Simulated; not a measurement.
# SnTm, PBE: a self-consistent calculation at fixed positions

Program: an electronic-structure code (development build), plane waves with its own PAW datasets. The cell is a known structure type with other elements put in, then strained and with its atoms displaced. It was generated, and needn't be a real material.

## Input

Lengths are in Å, energies in eV and positions fractional. Keys for the starting density, mixing and convergence are left out.

```yaml
crystal:
  lattice:
    - [0.042492, 3.07172, 3.11512]
    - [3.142253, 0.10776, 3.049853]
    - [3.214213, 3.078414, 0.035799]
  atoms:
    - { symbol: Sn, position: [0.959509, 0.032864, 0.041641] }
    - { symbol: Tm, position: [0.50477, 0.493376, 0.467609] }
kpoints:
  mp_grid: { grid: [5, 5, 5], shift: [0.0, 0.5, 0.5] }
magnetization:
  spin_polarized: false
scf:
  occupations: { method: fermi_dirac }
  lower_state_search: "off"
hamiltonian:
  pseudopotentials: { kind: paw }
  xc: pbe
basis:
  ecutwfc: 420
```

## Result

- Free energy: -18935.9711 eV per cell, -9467.9856 eV per atom (its zero depends on the PAW datasets)
- Energy extrapolated to zero smearing: -18935.7888 eV per cell
- Valence electrons: 37
- k-points at the start of the run: 63
- Spin: not polarised

Electrons near each atom are the smooth valence density's integral over a sphere (radii in Å: Sn 1.40, Tm 1.40). The spheres may overlap, only waves up to 11 Å⁻¹ are summed, and the values aren't ionic charges.

| Atom | Electrons |
|---|---|
| Sn 1 | 12.38 |
| Tm 2 | 20.92 |

Long-wave Fourier components of the smooth valence density, as its integral over the cell times exp(-iG·r), in electrons:

| h k l | d, Å | Re | Im |
|---|---|---|---|
| 1 1 1 | 3.628 | -7.70 | -5.74 |
| 0 0 1 | 3.569 | -7.82 | -5.93 |
| 1 0 0 | 3.562 | -8.16 | 2.88 |
| 0 1 0 | 3.461 | -7.99 | -2.60 |
| 0 1 1 | 3.155 | 23.3 | 0.06 |
| 1 1 0 | 3.063 | 24.2 | 0.58 |
| 1 0 1 | 3.018 | 23.7 | 2.65 |
| 1 1 2 | 2.223 | 17.0 | 2.52 |
| 1 0 -1 | 2.209 | 17.6 | -0.06 |
| 2 1 1 | 2.187 | 18.2 | 2.57 |
| 1 2 1 | 2.187 | 17.6 | 0.85 |
| 1 -1 0 | 2.142 | 17.5 | 1.63 |
| 0 1 -1 | 2.115 | 17.7 | -1.68 |
| 1 2 2 | 1.910 | -6.24 | -8.02 |

This state isn't known to be the ground state.
